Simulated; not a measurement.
# Cl6V2, PBE: a self-consistent calculation at fixed positions

Program: an electronic-structure code (development build), plane waves with its own PAW datasets. The cell is a known structure type with other elements put in, at an estimated volume. It was generated, and needn't be a real material.

## Input

Lengths are in Å, energies in eV and positions fractional. Keys for the starting density, mixing and convergence are left out.

```yaml
crystal:
  lattice:
    - [2.9795841, 5.15608028, 0.0]
    - [2.9795841, -5.15608028, 0.0]
    - [1.94003446, 0.0, -5.88334287]
  atoms:
    - { symbol: Cl, position: [0.42689, 0.06951, 0.2248] }
    - { symbol: Cl, position: [0.93049, 0.57311, 0.7752] }
    - { symbol: Cl, position: [0.57311, 0.93049, 0.7752] }
    - { symbol: Cl, position: [0.06951, 0.42689, 0.2248] }
    - { symbol: Cl, position: [0.2147, 0.2147, 0.7737] }
    - { symbol: Cl, position: [0.7853, 0.7853, 0.2263] }
    - { symbol: V, position: [0.1662, 0.8338, 0.0], spin: 2, spin_axis: [0.82199, 0.4917, 0.28733] }
    - { symbol: V, position: [0.8338, 0.1662, 0.0], spin: 2, spin_axis: [0.84613, 0.43633, -0.30606] }
kpoints:
  mp_grid: { grid: [4, 4, 3], shift: [0.0, 0.0, 0.5] }
magnetization:
  noncollinear: true
  spin_orbit: false
scf:
  occupations: { method: gaussian, width: 0.0508 }
hamiltonian:
  pseudopotentials: { kind: paw }
  xc: pbe
basis:
  ecutwfc: 420
```

## Result

- Free energy: -12311.6339 eV per cell, -1538.9542 eV per atom (its zero depends on the PAW datasets)
- Energy extrapolated to zero smearing: -12311.6267 eV per cell
- Valence electrons: 68
- k-points at the start of the run: 17
- Spin: spinor wavefunctions
- Total spin moment of the cell: about (3.5, 1.9, 0.0) μB

Electrons near each atom are the smooth valence density's integral over a sphere (radii in Å: Cl 1.28, V 1.40). The spheres may overlap, only waves up to 11 Å⁻¹ are summed, and the values aren't ionic charges. The spin moments are the program's own, under a smooth weight round each atom that overlaps its neighbours', so an atom can show some of a neighbour's spin and they needn't add up to the total.

| Atom | Electrons | Spin moment (x, y, z), μB |
|---|---|---|
| Cl 1 | 6.28 | 0.04, 0.02, 0.00 |
| Cl 2 | 6.28 | 0.04, 0.02, 0.00 |
| Cl 3 | 6.28 | 0.04, 0.02, 0.00 |
| Cl 4 | 6.28 | 0.04, 0.02, 0.00 |
| Cl 5 | 6.28 | 0.04, 0.02, 0.00 |
| Cl 6 | 6.28 | 0.04, 0.02, 0.00 |
| V 7 | 12.40 | 1.46, 0.81, -0.02 |
| V 8 | 12.40 | 1.46, 0.81, -0.02 |

Long-wave Fourier components of the smooth valence density, as the integral over the cell of the density times exp(-iG·r), in electrons:

| h k l | d, Å | Re | Im |
|---|---|---|---|
| 0 0 1 | 5.883 | 27.9 | 0.00 |
| 1 -1 0 | 5.156 | -13.4 | 0.00 |
| 0 1 0 | 4.961 | 13.2 | 0.00 |
| 1 0 0 | 4.961 | 13.2 | 0.00 |
| 0 1 1 | 4.441 | 11.7 | 0.00 |
| 1 0 1 | 4.441 | 11.7 | 0.00 |
| 1 -1 1 | 3.878 | -9.94 | 0.00 |
| 1 -1 -1 | 3.878 | -9.94 | 0.00 |
| 0 1 -1 | 3.365 | 8.33 | 0.00 |
| 1 0 -1 | 3.365 | 8.33 | 0.00 |
| 0 0 2 | 2.942 | -2.91 | 0.00 |
| 1 -2 0 | 2.938 | -14.9 | 0.00 |
| 2 -1 0 | 2.938 | -14.9 | 0.00 |
| 1 1 1 | 2.934 | 15.8 | 0.00 |

This state isn't known to be the ground state.
